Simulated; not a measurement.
# BeCu, r2SCAN: a self-consistent calculation at fixed positions

Program: an electronic-structure code (development build), plane waves with its own PAW datasets. The cell matches entry 9008807 of the Crystallography Open Database, at 1.031 times its volume per atom.

## Input

Lengths are in Å, energies in eV and positions fractional. Keys for the starting density, mixing and convergence are left out.

```yaml
crystal:
  lattice:
    - [2.72566646, 0.0, 0.0]
    - [0.0, 2.72566646, 0.0]
    - [0.0, 0.0, 2.72566646]
  atoms:
    - { symbol: Be, position: [0.0, 0.0, 0.0] }
    - { symbol: Cu, position: [0.5, 0.5, 0.5] }
kpoints:
  mp_grid: { grid: [7, 7, 7], shift: [0.0, 0.0, 0.0] }
magnetization:
  spin_polarized: false
scf:
  occupations: { method: fermi_dirac, width: 0.0111 }
  lower_state_search: "off"
hamiltonian:
  pseudopotentials: { kind: paw }
  xc: r2scan
basis:
  ecutwfc: 500
```

## Result

- Free energy: -6724.8035 eV per cell, -3362.4017 eV per atom (its zero depends on the PAW datasets)
- Energy extrapolated to zero smearing: -6724.8030 eV per cell
- Valence electrons: 21
- k-points at the start of the run: 20
- Spin: not polarised

Electrons near each atom are the smooth valence density's integral over a sphere (radii in Å: Be 1.31, Cu 1.40). The spheres may overlap, only waves up to 11 Å⁻¹ are summed, and the values aren't ionic charges.

| Atom | Electrons |
|---|---|
| Be 1 | 2.07 |
| Cu 2 | 18.93 |

Long-wave Fourier components of the smooth valence density, as its integral over the cell times exp(-iG·r), in electrons:

| h k l | d, Å | Re | Im |
|---|---|---|---|
| 0 0 1 | 2.726 | -13.5 | 0.00 |
| 0 1 0 | 2.726 | -13.5 | 0.00 |
| 1 0 0 | 2.726 | -13.5 | 0.00 |
| 0 1 1 | 1.927 | 11.0 | 0.00 |
| 0 1 -1 | 1.927 | 11.0 | 0.00 |
| 1 0 1 | 1.927 | 11.0 | 0.00 |
| 1 0 -1 | 1.927 | 11.0 | 0.00 |
| 1 1 0 | 1.927 | 11.0 | 0.00 |
| 1 -1 0 | 1.927 | 11.0 | 0.00 |
| 1 1 1 | 1.574 | -9.14 | 0.00 |
| 1 1 -1 | 1.574 | -9.14 | 0.00 |
| 1 -1 1 | 1.574 | -9.14 | 0.00 |
| 1 -1 -1 | 1.574 | -9.14 | 0.00 |
| 0 0 2 | 1.363 | 7.56 | 0.00 |

This state isn't known to be the ground state.
